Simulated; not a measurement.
# Lu2Sr2Cu2S6, a composed functional: a self-consistent calculation at fixed positions

Program: an electronic-structure code (development build), plane waves with its own PAW datasets. The cell is a slab in vacuum. It was generated, and needn't be a real material.

## Input

Lengths are in Å, energies in eV and positions fractional. Keys for the starting density, mixing and convergence are left out.

```yaml
crystal:
  lattice:
    - [10.127187, 0.0, 0.0]
    - [0.095799, -6.910968, 0.0]
    - [0.0, 0.0, 20.1511783]
  atoms:
    - { symbol: Lu, position: [0.995186, 0.080865, 0.48436387] }
    - { symbol: Lu, position: [0.505615, 0.06371, 0.49187247] }
    - { symbol: Sr, position: [0.749413, 0.557917, 0.44301311] }
    - { symbol: Sr, position: [0.238871, 0.626138, 0.53766197] }
    - { symbol: Cu, position: [0.750119, 0.234776, 0.57358399] }
    - { symbol: Cu, position: [0.250422, 0.118116, 0.57818844] }
    - { symbol: S, position: [0.917339, 0.430885, 0.55300138] }
    - { symbol: S, position: [0.447456, 0.733292, 0.42235968] }
    - { symbol: S, position: [0.060528, 0.727178, 0.42181156] }
    - { symbol: S, position: [0.557451, 0.431196, 0.55026647] }
    - { symbol: S, position: [0.755181, 0.946275, 0.50395931] }
    - { symbol: S, position: [0.249078, 0.222786, 0.47479807] }
kpoints:
  mp_grid: { grid: [2, 3, 1], shift: [0.0, 0.5, 0.0] }
magnetization:
  spin_polarized: false
scf:
  occupations: { method: gaussian, width: 0.0111 }
  lower_state_search: "off"
hamiltonian:
  pseudopotentials: { kind: paw }
  xc: { exchange: { rpbe: 0.8, b88: 0.2 }, correlation: pbe }
efield:
  axis: 3
  dipole_correction: true
basis:
  ecutwfc: 420
```

## Result

- Free energy: -55307.5995 eV per cell, -4608.9666 eV per atom (its zero depends on the PAW datasets)
- Energy extrapolated to zero smearing: -55307.5982 eV per cell
- Valence electrons: 144
- k-points at the start of the run: 4
- Spin: not polarised

Electrons near each atom are the smooth valence density's integral over a sphere (radii in Å: Lu 1.40, Sr 1.40, Cu 1.40, S 1.32). The spheres may overlap, only waves up to 11 Å⁻¹ are summed, and the values aren't ionic charges.

| Atom | Electrons |
|---|---|
| Lu 1 | 22.67 |
| Lu 2 | 22.68 |
| Sr 3 | 7.98 |
| Sr 4 | 7.93 |
| Cu 5 | 18.48 |
| Cu 6 | 18.30 |
| S 7 | 5.29 |
| S 8 | 5.14 |
| S 9 | 5.14 |
| S 10 | 5.21 |
| S 11 | 5.39 |
| S 12 | 5.33 |

Long-wave Fourier components of the smooth valence density, as its integral over the cell times exp(-iG·r), in electrons:

| h k l | d, Å | Re | Im |
|---|---|---|---|
| 0 0 1 | 20.151 | -135 | 9.89 |
| 1 0 0 | 10.126 | 0.27 | 2.36 |
| 0 0 2 | 10.076 | 110 | -17.1 |
| 1 0 1 | 9.048 | 0.74 | -3.56 |
| 1 0 -1 | 9.048 | -1.09 | -1.62 |
| 1 0 2 | 7.142 | -1.81 | 5.00 |
| 1 0 -2 | 7.142 | 1.62 | 1.21 |
| 0 1 0 | 6.911 | 37.1 | -38.0 |
| 0 0 3 | 6.717 | -76.0 | 19.7 |
| 0 1 1 | 6.537 | -18.9 | 38.6 |
| 0 1 -1 | 6.537 | -53.8 | 33.2 |
| 1 1 0 | 5.745 | 6.38 | -13.0 |
| 0 1 2 | 5.699 | 4.65 | -33.7 |
| 0 1 -2 | 5.699 | 63.9 | -25.9 |

This state isn't known to be the ground state.
